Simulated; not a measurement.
# NNb, PBE0: a self-consistent calculation at fixed positions

Program: an electronic-structure code (development build), plane waves with its own PAW datasets. The cell is a crystal's, with a point defect. It was generated, and needn't be a real material.

## Input

Lengths are in Å, energies in eV and positions fractional. Keys for the starting density, mixing and convergence are left out.

```yaml
crystal:
  lattice:
    - [0.10985, 2.411524, 2.436943]
    - [2.403891, 0.125943, 2.42085]
    - [2.387271, 2.378811, 0.142563]
  atoms:
    - { symbol: "N", position: [0.034035, 0.001916, 0.9706] }
    - { symbol: Nb, position: [0.397276, 0.570954, 0.530264], spin: 1.0 }
kpoints:
  mp_grid: { grid: [7, 7, 7], shift: [0, 0, 0] }
magnetization:
  spin_polarized: true
scf:
  occupations: { method: fermi_dirac, width: 0.0228 }
hamiltonian:
  pseudopotentials: { kind: paw }
  xc: pbe0
basis:
  ecutwfc: 420
```

## Result

- Free energy: -4938.8240 eV per cell, -2469.4120 eV per atom (its zero depends on the PAW datasets)
- Energy extrapolated to zero smearing: -4938.8240 eV per cell
- Valence electrons: 18
- k-points at the start of the run: 172
- Spin: collinear, with every site's spin moment under 0.01 μB

Electrons near each atom are the smooth valence density's integral over a sphere (radii in Å: N 1.02, Nb 1.40). The spheres may overlap, only waves up to 11 Å⁻¹ are summed, and the values aren't ionic charges.

| Atom | Electrons |
|---|---|
| N 1 | 4.91 |
| Nb 2 | 11.33 |

Long-wave Fourier components of the smooth valence density, as its integral over the cell times exp(-iG·r), in electrons:

| h k l | d, Å | Re | Im |
|---|---|---|---|
| 1 1 1 | 2.851 | -3.07 | -0.21 |
| 1 0 0 | 2.680 | -1.65 | -4.24 |
| 0 1 0 | 2.655 | -2.14 | 2.50 |
| 0 0 1 | 2.631 | -2.62 | 1.68 |
| 1 1 0 | 2.351 | 7.32 | 0.38 |
| 0 1 1 | 2.337 | 6.43 | -2.41 |
| 1 0 1 | 2.327 | 6.89 | 2.04 |
| 2 1 1 | 1.711 | 3.54 | 1.20 |
| 1 2 1 | 1.702 | 3.77 | -1.15 |
| 1 1 2 | 1.681 | 3.81 | -0.24 |
| 1 -1 0 | 1.619 | 2.28 | 1.70 |
| 1 0 -1 | 1.616 | 2.67 | 1.14 |
| 0 1 -1 | 1.602 | 3.34 | -0.79 |
| 2 2 1 | 1.469 | -0.75 | -0.56 |

This state isn't known to be the ground state.
